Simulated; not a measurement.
# Bi2Na6, PBE with spin-orbit coupling: a self-consistent calculation at fixed positions

Program: an electronic-structure code (development build), plane waves with its own PAW datasets. The cell is a crystal's, with a point defect. It was generated, and needn't be a real material.

## Input

Lengths are in Å, energies in eV and positions fractional. Keys for the starting density, mixing and convergence are left out.

```yaml
crystal:
  lattice:
    - [5.460945, 0.09782, -0.042593]
    - [-2.645758, 4.789976, 0.000214]
    - [-0.075484, -0.043144, 9.639465]
  atoms:
    - { symbol: Bi, position: [0.369434, 0.648979, 0.256221] }
    - { symbol: Na, position: [0.696166, 0.359888, 0.752639] }
    - { symbol: Na, position: [0.985841, 0.972866, 0.243872] }
    - { symbol: Na, position: [0.009885, 0.035084, 0.761691] }
    - { symbol: Na, position: [0.328203, 0.635694, 0.57825] }
    - { symbol: Na, position: [0.639079, 0.293498, 0.084885] }
    - { symbol: Na, position: [0.335305, 0.657523, 0.913954] }
    - { symbol: Bi, position: [0.678202, 0.368811, 0.443185] }
kpoints:
  mp_grid: { grid: [4, 4, 2], shift: [0.5, 0.5, 0.5] }
magnetization:
  noncollinear: true
  spin_orbit: true
scf:
  occupations: { method: gaussian, width: 0.1474 }
hamiltonian:
  pseudopotentials: { kind: paw_fr }
  xc: pbe
basis:
  ecutwfc: 420
```

## Result

- Free energy: -33796.0169 eV per cell, -4224.5021 eV per atom (its zero depends on the PAW datasets)
- Energy extrapolated to zero smearing: -33795.9969 eV per cell
- Valence electrons: 84
- k-points at the start of the run: 16
- Spin: spinor wavefunctions, with every site's spin moment under 0.01 μB

Electrons near each atom are the smooth valence density's integral over a sphere (radii in Å: Bi 1.40, Na 1.40). The spheres may overlap, only waves up to 11 Å⁻¹ are summed, and the values aren't ionic charges.

| Atom | Electrons |
|---|---|
| Bi 1 | 12.91 |
| Na 2 | 8.34 |
| Na 3 | 8.26 |
| Na 4 | 8.26 |
| Na 5 | 8.29 |
| Na 6 | 8.23 |
| Na 7 | 8.27 |
| Bi 8 | 12.87 |

Long-wave Fourier components of the smooth valence density, as its integral over the cell times exp(-iG·r), in electrons:

| h k l | d, Å | Re | Im |
|---|---|---|---|
| 0 0 1 | 9.638 | -5.39 | -6.20 |
| 0 1 0 | 4.837 | -15.9 | -0.65 |
| 1 0 0 | 4.827 | -12.6 | 1.87 |
| 0 0 2 | 4.819 | -14.2 | 2.81 |
| 1 -1 0 | 4.683 | -5.36 | 2.38 |
| 1 0 -1 | 4.347 | 2.28 | -8.80 |
| 0 1 -1 | 4.337 | 1.89 | 0.43 |
| 0 1 1 | 4.308 | 12.0 | 1.71 |
| 1 0 1 | 4.285 | 0.11 | 1.88 |
| 1 -1 -1 | 4.228 | -1.38 | 4.60 |
| 1 -1 1 | 4.197 | 2.16 | 1.78 |
| 1 0 -2 | 3.441 | -13.9 | 1.39 |
| 0 1 -2 | 3.428 | -11.3 | -2.18 |
| 0 1 2 | 3.400 | -16.0 | -5.94 |

This state isn't known to be the ground state.
